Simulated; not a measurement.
# Y2O4Cu2, PBE with spin-orbit coupling: a self-consistent calculation at fixed positions

Program: an electronic-structure code (development build), plane waves with its own PAW datasets. The cell is strained, with displaced atoms. It was generated, and needn't be a real material.

## Input

Lengths are in Å, energies in eV and positions fractional. Keys for the starting density, mixing and convergence are left out.

```yaml
crystal:
  lattice:
    - [1.826813, 3.151256, 0.004224]
    - [-1.822627, 3.14884, 6.9e-05]
    - [0.013387, 0.007987, 11.717313]
  atoms:
    - { symbol: "Y", position: [0.002786, 0.987689, 0.003621] }
    - { symbol: "Y", position: [0.003663, 0.983596, 0.500994] }
    - { symbol: O, position: [0.322493, 0.342381, 0.092959] }
    - { symbol: O, position: [0.645184, 0.675697, 0.589716] }
    - { symbol: O, position: [0.329604, 0.339373, 0.415097] }
    - { symbol: O, position: [0.666068, 0.665513, 0.912808] }
    - { symbol: Cu, position: [0.319784, 0.330479, 0.247676], spin: 1, spin_axis: [0.00114, 0.00068, 1.0] }
    - { symbol: Cu, position: [0.66409, 0.671728, 0.752648], spin: 1, spin_axis: [0.00114, 0.00068, 1.0] }
kpoints:
  mp_grid: { grid: [6, 6, 2], shift: [0.5, 0.0, 0.5] }
magnetization:
  noncollinear: true
  spin_orbit: true
scf:
  occupations: { method: cold, width: 0.0793 }
hamiltonian:
  pseudopotentials: { kind: paw_fr }
  xc: pbe
basis:
  ecutwfc: 420
```

## Result

- Free energy: -23228.4734 eV per cell, -2903.5592 eV per atom (its zero depends on the PAW datasets)
- Energy extrapolated to zero smearing: -23228.4734 eV per cell
- Valence electrons: 84
- k-points at the start of the run: 72
- Spin: spinor wavefunctions, with every site's spin moment under 0.01 μB

Electrons near each atom are the smooth valence density's integral over a sphere (radii in Å: Y 1.40, O 0.95, Cu 1.40). The spheres may overlap, only waves up to 11 Å⁻¹ are summed, and the values aren't ionic charges.

| Atom | Electrons |
|---|---|
| Y 1 | 8.84 |
| Y 2 | 8.88 |
| O 3 | 5.71 |
| O 4 | 5.68 |
| O 5 | 5.67 |
| O 6 | 5.68 |
| Cu 7 | 18.75 |
| Cu 8 | 18.69 |

Long-wave Fourier components of the smooth valence density, as the integral over the cell of the density times exp(-iG·r), in electrons:

| h k l | d, Å | Re | Im |
|---|---|---|---|
| 0 0 1 | 11.717 | 0.45 | -0.19 |
| 0 0 2 | 5.859 | -7.85 | -0.75 |
| 0 0 3 | 3.906 | -2.06 | -0.29 |
| 1 0 0 | 3.160 | -12.4 | -1.50 |
| 0 1 0 | 3.156 | -12.8 | 1.44 |
| 1 1 0 | 3.150 | -14.3 | -0.13 |
| 1 0 1 | 3.053 | -33.7 | -1.48 |
| 1 0 -1 | 3.049 | 34.5 | 2.26 |
| 0 1 -1 | 3.048 | 33.5 | -0.47 |
| 0 1 1 | 3.046 | -34.4 | 0.36 |
| 1 1 1 | 3.043 | 32.3 | 0.96 |
| 1 1 -1 | 3.041 | -33.3 | -1.38 |
| 0 0 4 | 2.929 | 28.3 | 0.02 |
| 1 0 2 | 2.784 | 17.7 | 0.34 |

This state isn't known to be the ground state.
